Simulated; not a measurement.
# Cu2S2Cr2O2, PBE +U: a self-consistent calculation at fixed positions

Program: an electronic-structure code (development build), plane waves with its own PAW datasets. The cell is a known structure type with other elements put in, at an estimated volume. It was generated, and needn't be a real material.

## Input

Lengths are in Å, energies in eV and positions fractional. Keys for the starting density, mixing and convergence are left out.

```yaml
crystal:
  lattice:
    - [3.8082793, 0.0, 0.0]
    - [0.0, 3.8082793, 0.0]
    - [0.0, 0.0, 8.61419076]
  atoms:
    - { symbol: Cu, position: [0.75, 0.25, 0.5], spin: 1.0 }
    - { symbol: Cu, position: [0.25, 0.75, 0.5], spin: -1.0 }
    - { symbol: S, position: [0.25, 0.25, 0.3442] }
    - { symbol: S, position: [0.75, 0.75, 0.6558] }
    - { symbol: Cr, position: [0.25, 0.75, 0.0], spin: 3.0 }
    - { symbol: Cr, position: [0.75, 0.25, 0.0], spin: -3.0 }
    - { symbol: O, position: [0.25, 0.25, 0.9256] }
    - { symbol: O, position: [0.75, 0.75, 0.0744] }
kpoints:
  mp_grid: { grid: [5, 5, 2], shift: [0.0, 0.0, 0.0] }
magnetization:
  spin_polarized: true
scf:
  occupations: { method: fermi_dirac }
hamiltonian:
  pseudopotentials: { kind: paw }
  xc: pbe
  hubbard:
    projectors: all-electron-ortho-atomic
    sites:
      - { species: Cr, l: d, u_eff: 4.57 }
      - { species: Cu, l: d, u_eff: 5.94 }
basis:
  ecutwfc: 420
```

## Result

- Free energy: -22939.1293 eV per cell, -2867.3912 eV per atom (its zero depends on the PAW datasets)
- Energy extrapolated to zero smearing: -22939.0434 eV per cell
- Valence electrons: 90
- k-points at the start of the run: 12
- Spin: collinear
- Total spin moment of the cell: about 0.0 μB

Electrons near each atom are the smooth valence density's integral over a sphere (radii in Å: Cu 1.40, S 1.32, Cr 1.40, O 0.95). The spheres may overlap, only waves up to 11 Å⁻¹ are summed, and the values aren't ionic charges. The spin moments are the program's own, from other spheres that don't overlap.

| Atom | Electrons | Spin moment, μB |
|---|---|---|
| Cu 1 | 18.84 | 0.01 |
| Cu 2 | 18.84 | -0.01 |
| S 3 | 5.28 | 0.00 |
| S 4 | 5.28 | 0.00 |
| Cr 5 | 13.63 | 2.96 |
| Cr 6 | 13.63 | -2.96 |
| O 7 | 5.75 | 0.00 |
| O 8 | 5.75 | 0.00 |

Long-wave Fourier components of the smooth valence density, as its integral over the cell times exp(-iG·r), in electrons:

| h k l | d, Å | Re | Im |
|---|---|---|---|
| 0 0 1 | 8.614 | -5.98 | 0.00 |
| 0 0 2 | 4.307 | 58.4 | 0.00 |
| 0 1 1 | 3.483 | -0.87 | 0.00 |
| 0 1 -1 | 3.483 | 0.87 | 0.00 |
| 1 0 1 | 3.483 | -0.87 | 0.00 |
| 1 0 -1 | 3.483 | 0.87 | 0.00 |
| 0 0 3 | 2.871 | -4.27 | 0.00 |
| 0 1 2 | 2.853 | 11.4 | 0.00 |
| 0 1 -2 | 2.853 | -11.4 | 0.00 |
| 1 0 2 | 2.853 | 11.4 | 0.00 |
| 1 0 -2 | 2.853 | -11.4 | 0.00 |
| 1 1 0 | 2.693 | 32.5 | 0.00 |
| 1 -1 0 | 2.693 | -32.5 | 0.00 |
| 1 1 1 | 2.570 | -15.2 | 0.00 |

This state isn't known to be the ground state.
